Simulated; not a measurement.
# Ni2Yb2In4, a composed functional: a self-consistent calculation at fixed positions

Program: an electronic-structure code (development build), plane waves with its own PAW datasets. The cell matches entry 1537001 of the Crystallography Open Database, at 1.012 times its volume per atom.

## Input

Lengths are in Å, energies in eV and positions fractional. Keys for the starting density, mixing and convergence are left out.

```yaml
crystal:
  lattice:
    - [4.323943, 0.0, 0.0]
    - [2.161971, -5.185679, 0.0]
    - [0.0, 0.0, -7.611352]
  atoms:
    - { symbol: Ni, position: [0.78122, 0.43756, 0.75] }
    - { symbol: Ni, position: [0.21878, 0.56244, 0.25] }
    - { symbol: Yb, position: [0.06221, 0.87558, 0.75] }
    - { symbol: Yb, position: [0.93779, 0.12442, 0.25] }
    - { symbol: In, position: [0.35197, 0.29606, 0.94763] }
    - { symbol: In, position: [0.64803, 0.70394, 0.44763] }
    - { symbol: In, position: [0.64803, 0.70394, 0.05237] }
    - { symbol: In, position: [0.35197, 0.29606, 0.55237] }
kpoints:
  mp_grid: { grid: [5, 4, 3], shift: [0.5, 0.0, 0.5] }
magnetization:
  spin_polarized: false
scf:
  occupations: { method: fermi_dirac }
  lower_state_search: "off"
hamiltonian:
  pseudopotentials: { kind: paw }
  xc: { exchange: slater, correlation: vwn5 }
basis:
  ecutwfc: 420
```

## Result

- Free energy: -60504.7178 eV per cell, -7563.0897 eV per atom (its zero depends on the PAW datasets)
- Energy extrapolated to zero smearing: -60504.5628 eV per cell
- Valence electrons: 136
- k-points at the start of the run: 22
- Spin: not polarised

Electrons near each atom are the smooth valence density's integral over a sphere (radii in Å: Ni 1.38, Yb 1.40, In 1.40). The spheres may overlap, only waves up to 11 Å⁻¹ are summed, and the values aren't ionic charges.

| Atom | Electrons |
|---|---|
| Ni 1 | 17.62 |
| Ni 2 | 17.62 |
| Yb 3 | 22.03 |
| Yb 4 | 22.03 |
| In 5 | 11.59 |
| In 6 | 11.59 |
| In 7 | 11.59 |
| In 8 | 11.59 |

Long-wave Fourier components of the smooth valence density, as its integral over the cell times exp(-iG·r), in electrons:

| h k l | d, Å | Re | Im |
|---|---|---|---|
| 0 1 0 | 5.186 | -13.0 | 0.00 |
| 0 1 1 | 4.286 | -3.42 | 0.00 |
| 0 1 -1 | 4.286 | 3.42 | 0.00 |
| 1 0 0 | 3.991 | 18.6 | 0.00 |
| 1 1 0 | 3.991 | 18.6 | 0.00 |
| 0 0 2 | 3.806 | -38.6 | 0.00 |
| 1 0 1 | 3.535 | -6.22 | 0.00 |
| 1 0 -1 | 3.535 | 6.22 | 0.00 |
| 1 1 1 | 3.535 | 6.22 | 0.00 |
| 1 1 -1 | 3.535 | -6.22 | 0.00 |
| 0 1 2 | 3.068 | -5.07 | 0.00 |
| 0 1 -2 | 3.068 | -5.07 | 0.00 |
| 1 0 2 | 2.754 | -47.1 | 0.00 |
| 1 0 -2 | 2.754 | -47.1 | 0.00 |

This state isn't known to be the ground state.
